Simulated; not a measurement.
# HoSi2Co2, a composed functional: a self-consistent calculation at fixed positions

Program: an electronic-structure code (development build), plane waves with its own PAW datasets. The cell is a crystal's, with a point defect. It was generated, and needn't be a real material.

## Input

Lengths are in Å, energies in eV and positions fractional. Keys for the starting density, mixing and convergence are left out.

```yaml
crystal:
  lattice:
    - [0.082053, 3.946761, -0.003577]
    - [3.928487, 0.082053, -0.041798]
    - [2.061001, 2.019177, -5.289443]
  atoms:
    - { symbol: Ho, position: [0.998152, 0.082989, 0.963409] }
    - { symbol: Si, position: [0.378397, 0.389969, 0.226441] }
    - { symbol: Co, position: [0.638222, 0.638787, 0.720501] }
    - { symbol: Co, position: [0.712948, 0.243413, 0.520916] }
    - { symbol: Si, position: [0.306156, 0.681964, 0.487544] }
kpoints:
  mp_grid: { grid: [5, 5, 4], shift: [0.5, 0.5, 0.0] }
magnetization:
  spin_polarized: false
scf:
  occupations: { method: gaussian, width: 0.0316 }
  lower_state_search: "off"
hamiltonian:
  pseudopotentials: { kind: paw }
  xc: { exchange: { pbe: 0.89, b88: 0.11 }, correlation: pbesol }
basis:
  ecutwfc: 420
```

## Result

- Free energy: -22874.3729 eV per cell, -4574.8746 eV per atom (its zero depends on the PAW datasets)
- Energy extrapolated to zero smearing: -22874.3608 eV per cell
- Valence electrons: 63
- k-points at the start of the run: 51
- Spin: not polarised

Electrons near each atom are the smooth valence density's integral over a sphere (radii in Å: Ho 1.40, Si 1.40, Co 1.39). The spheres may overlap, only waves up to 11 Å⁻¹ are summed, and the values aren't ionic charges.

| Atom | Electrons |
|---|---|
| Ho 1 | 18.99 |
| Si 2 | 3.56 |
| Co 3 | 17.07 |
| Co 4 | 16.98 |
| Si 5 | 3.77 |

Long-wave Fourier components of the smooth valence density, as its integral over the cell times exp(-iG·r), in electrons:

| h k l | d, Å | Re | Im |
|---|---|---|---|
| 0 0 1 | 5.266 | -2.95 | 18.3 |
| 0 1 1 | 3.704 | 6.79 | -1.73 |
| 1 0 1 | 3.695 | 6.71 | -18.1 |
| 1 0 0 | 3.692 | 1.32 | 21.4 |
| 0 1 0 | 3.653 | 2.86 | -10.4 |
| 1 1 1 | 2.842 | 12.7 | -5.30 |
| 1 -1 0 | 2.726 | 11.3 | 4.82 |
| 0 1 2 | 2.645 | 20.1 | -16.7 |
| 0 0 2 | 2.633 | 11.4 | -1.92 |
| 1 0 2 | 2.624 | 21.7 | 11.7 |
| 1 0 -1 | 2.621 | 27.0 | -7.72 |
| 0 1 -1 | 2.590 | 17.6 | 7.63 |
| 1 1 2 | 2.518 | 21.6 | 10.3 |
| 1 1 0 | 2.484 | 19.8 | -13.2 |

This state isn't known to be the ground state.
